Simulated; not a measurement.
# O6Fe2In2, a composed functional +U: a self-consistent calculation at fixed positions

Program: an electronic-structure code (development build), plane waves with its own PAW datasets. The cell is a known structure type with other elements put in, at an estimated volume. It was generated, and needn't be a real material.

## Input

Lengths are in Å, energies in eV and positions fractional. Keys for the starting density, mixing and convergence are left out.

```yaml
crystal:
  lattice:
    - [1.61810015, 2.80262789, 0.0]
    - [-1.61810015, 2.80262789, 0.0]
    - [0.0, 0.0, 11.77058106]
  atoms:
    - { symbol: O, position: [0.3333, 0.3334, 0.0861] }
    - { symbol: O, position: [0.6666, 0.6667, 0.5861] }
    - { symbol: O, position: [0.3333, 0.3334, 0.4139] }
    - { symbol: O, position: [0.6667, 0.6667, 0.9139] }
    - { symbol: O, position: [0.0, 0.0, 0.25] }
    - { symbol: O, position: [0.0, 0.0, 0.75] }
    - { symbol: Fe, position: [0.3333, 0.3334, 0.25] }
    - { symbol: Fe, position: [0.6666, 0.6667, 0.75] }
    - { symbol: In, position: [0.0, 0.0, 0.0] }
    - { symbol: In, position: [0.0, 0.0, 0.5] }
kpoints:
  mp_grid: { grid: [6, 6, 2], shift: [0.0, 0.0, 0.5] }
magnetization:
  spin_polarized: false
scf:
  occupations: { method: fermi_dirac, width: 0.042 }
  lower_state_search: "off"
hamiltonian:
  pseudopotentials: { kind: paw }
  xc: { exchange: b88, correlation: lda }
  hubbard:
    projectors: all-electron-ortho-atomic
    sites: [{ species: Fe, l: d, u: 3.82, j: 0.47 }]
basis:
  ecutwfc: 420
```

## Result

- Free energy: -23826.5685 eV per cell, -2382.6568 eV per atom (its zero depends on the PAW datasets)
- Energy extrapolated to zero smearing: -23826.5454 eV per cell
- Valence electrons: 94
- k-points at the start of the run: 36
- Spin: not polarised

Electrons near each atom are the smooth valence density's integral over a sphere (radii in Å: O 0.95, Fe 1.40, In 1.40). The spheres may overlap, only waves up to 11 Å⁻¹ are summed, and the values aren't ionic charges.

| Atom | Electrons |
|---|---|
| O 1 | 5.82 |
| O 2 | 5.82 |
| O 3 | 5.82 |
| O 4 | 5.82 |
| O 5 | 5.76 |
| O 6 | 5.76 |
| Fe 7 | 16.68 |
| Fe 8 | 16.68 |
| In 9 | 11.85 |
| In 10 | 11.85 |

Eigenvalues of the Hubbard occupation matrices (for one spin):

- Fe 7 3d: 0.28 0.47 0.49 0.98 0.98
- Fe 8 3d: 0.28 0.48 0.48 0.98 0.98

Long-wave Fourier components of the smooth valence density, as its integral over the cell times exp(-iG·r), in electrons:

| h k l | d, Å | Re | Im |
|---|---|---|---|
| 0 0 2 | 5.885 | -7.37 | 0.00 |
| 0 0 4 | 2.943 | 35.8 | 0.00 |
| 0 1 0 | 2.803 | 3.28 | 0.01 |
| 1 0 0 | 2.803 | 3.28 | 0.00 |
| 1 1 0 | 2.803 | 3.28 | 0.00 |
| 0 1 1 | 2.726 | -26.3 | 0.01 |
| 0 1 -1 | 2.726 | 26.3 | -0.01 |
| 1 0 1 | 2.726 | -26.3 | -0.01 |
| 1 0 -1 | 2.726 | 26.3 | 0.01 |
| 1 1 1 | 2.726 | 26.3 | 0.00 |
| 1 1 -1 | 2.726 | -26.3 | 0.00 |
| 0 1 2 | 2.530 | 11.4 | 0.00 |
| 0 1 -2 | 2.530 | 11.4 | 0.00 |
| 1 0 2 | 2.530 | 11.4 | 0.00 |

A later search on this cell and these settings reached a state 20 meV per atom lower, so the state above isn't the ground state.
